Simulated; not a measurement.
# Rb2Cl5Re, r2SCAN: a self-consistent calculation at fixed positions

Program: an electronic-structure code (development build), plane waves with its own PAW datasets. The cell is a crystal's, with a point defect. It was generated, and needn't be a real material.

## Input

Lengths are in Å, energies in eV and positions fractional. Keys for the starting density, mixing and convergence are left out.

```yaml
crystal:
  lattice:
    - [-0.014622, 5.012747, 4.939945]
    - [5.037879, 0.007277, 4.918047]
    - [5.064105, 5.017074, -0.018949]
  atoms:
    - { symbol: Rb, position: [0.246521, 0.261529, 0.247957] }
    - { symbol: Rb, position: [0.747936, 0.741947, 0.751396] }
    - { symbol: Cl, position: [0.228105, 0.764081, 0.226871] }
    - { symbol: Cl, position: [0.219027, 0.771502, 0.776837] }
    - { symbol: Cl, position: [0.764901, 0.240112, 0.767879] }
    - { symbol: Cl, position: [0.229821, 0.232642, 0.770747] }
    - { symbol: Cl, position: [0.758807, 0.770155, 0.237142] }
    - { symbol: Re, position: [0.993227, 0.991402, 0.017841] }
kpoints:
  mp_grid: { grid: [3, 3, 3], shift: [0.5, 0.5, 0.5] }
magnetization:
  spin_polarized: false
scf:
  occupations: { method: fermi_dirac }
  lower_state_search: "off"
hamiltonian:
  pseudopotentials: { kind: paw }
  xc: r2scan
total_charge: -1
basis:
  ecutwfc: 500
```

## Result

- Free energy: -22859.1556 eV per cell, -2857.3944 eV per atom (its zero depends on the PAW datasets)
- Energy extrapolated to zero smearing: -22859.0476 eV per cell
- Valence electrons: 69
- k-points at the start of the run: 14
- Spin: not polarised

Electrons near each atom are the smooth valence density's integral over a sphere (radii in Å: Rb 1.40, Cl 1.28, Re 1.40). The spheres may overlap, only waves up to 11 Å⁻¹ are summed, and the values aren't ionic charges.

| Atom | Electrons |
|---|---|
| Rb 1 | 7.46 |
| Rb 2 | 7.46 |
| Cl 3 | 6.41 |
| Cl 4 | 6.32 |
| Cl 5 | 6.32 |
| Cl 6 | 6.33 |
| Cl 7 | 6.39 |
| Re 8 | 14.01 |

Long-wave Fourier components of the smooth valence density, as its integral over the cell times exp(-iG·r), in electrons:

| h k l | d, Å | Re | Im |
|---|---|---|---|
| 0 0 1 | 5.795 | 16.4 | 4.59 |
| 1 0 0 | 5.788 | 16.1 | -5.29 |
| 1 1 1 | 5.766 | 17.0 | 5.84 |
| 0 1 0 | 5.754 | 14.7 | 6.53 |
| 0 1 1 | 5.058 | 16.1 | 0.72 |
| 1 0 1 | 5.011 | 4.76 | -1.20 |
| 1 1 0 | 4.938 | 4.63 | 1.17 |
| 1 1 2 | 3.564 | 15.9 | -0.49 |
| 1 -1 0 | 3.556 | 15.7 | -1.21 |
| 1 0 -1 | 3.548 | 15.7 | -0.36 |
| 1 2 1 | 3.519 | 15.4 | 1.59 |
| 2 1 1 | 3.518 | 7.00 | 0.18 |
| 0 1 -1 | 3.516 | 6.74 | 1.68 |
| 0 1 2 | 3.050 | 9.00 | -4.79 |

This state isn't known to be the ground state.
